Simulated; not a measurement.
# O6Ga2Sn2, LDA: a self-consistent calculation at fixed positions

Program: an electronic-structure code (development build), plane waves with its own PAW datasets. The cell is a known structure type with other elements put in, at an estimated volume, with no exact symmetry. It was generated, and needn't be a real material.

## Input

Lengths are in Å, energies in eV and positions fractional. Keys for the starting density, mixing and convergence are left out.

```yaml
crystal:
  lattice:
    - [1.61136325, 2.87852827, 0.01238842]
    - [-1.69267351, 2.92547302, 0.0290608]
    - [-0.06064168, 0.08703902, 12.16624893]
  atoms:
    - { symbol: O, position: [0.332692, 0.304388, 0.084246] }
    - { symbol: O, position: [0.7137, 0.630619, 0.59761] }
    - { symbol: O, position: [0.360234, 0.377862, 0.409436] }
    - { symbol: O, position: [0.528059, 0.710119, 0.906792] }
    - { symbol: O, position: [0.024293, 0.958811, 0.244592] }
    - { symbol: O, position: [0.975351, 0.028502, 0.748776] }
    - { symbol: Ga, position: [0.277801, 0.336377, 0.27945] }
    - { symbol: Ga, position: [0.648094, 0.638014, 0.749764] }
    - { symbol: Sn, position: [0.053655, 0.971965, 0.02925] }
    - { symbol: Sn, position: [0.931912, 0.998301, 0.515961] }
kpoints:
  mp_grid: { grid: [6, 6, 2], shift: [0.0, 0.5, 0.0] }
magnetization:
  spin_polarized: false
scf:
  occupations: { method: fermi_dirac, width: 0.0216 }
  lower_state_search: "off"
hamiltonian:
  pseudopotentials: { kind: paw }
  xc: lda
basis:
  ecutwfc: 420
```

## Result

- Free energy: -22501.9826 eV per cell, -2250.1983 eV per atom (its zero depends on the PAW datasets)
- Energy extrapolated to zero smearing: -22501.9803 eV per cell
- Valence electrons: 90
- k-points at the start of the run: 36
- Spin: not polarised

Electrons near each atom are the smooth valence density's integral over a sphere (radii in Å: O 0.95, Ga 1.40, Sn 1.40). The spheres may overlap, only waves up to 11 Å⁻¹ are summed, and the values aren't ionic charges.

| Atom | Electrons |
|---|---|
| O 1 | 5.78 |
| O 2 | 5.79 |
| O 3 | 5.86 |
| O 4 | 5.64 |
| O 5 | 5.70 |
| O 6 | 5.77 |
| Ga 7 | 13.55 |
| Ga 8 | 13.32 |
| Sn 9 | 12.70 |
| Sn 10 | 12.59 |

Long-wave Fourier components of the smooth valence density, as its integral over the cell times exp(-iG·r), in electrons:

| h k l | d, Å | Re | Im |
|---|---|---|---|
| 0 0 1 | 12.165 | -2.13 | -0.34 |
| 0 0 2 | 6.082 | -1.68 | -2.71 |
| 0 0 3 | 4.055 | 4.97 | -3.99 |
| 0 0 4 | 3.041 | 26.3 | -13.9 |
| 0 1 0 | 2.906 | 5.37 | 1.22 |
| 1 1 0 | 2.901 | 9.82 | -0.69 |
| 1 0 0 | 2.836 | 6.09 | -3.07 |
| 0 1 1 | 2.836 | -16.2 | 0.95 |
| 1 1 1 | 2.831 | 24.5 | -2.62 |
| 0 1 -1 | 2.816 | 23.2 | 4.14 |
| 1 1 -1 | 2.813 | -20.7 | -11.0 |
| 1 0 -1 | 2.763 | 22.0 | -2.54 |
| 1 0 1 | 2.761 | -25.5 | -11.7 |
| 0 1 2 | 2.638 | 13.5 | -4.97 |

This state isn't known to be the ground state.
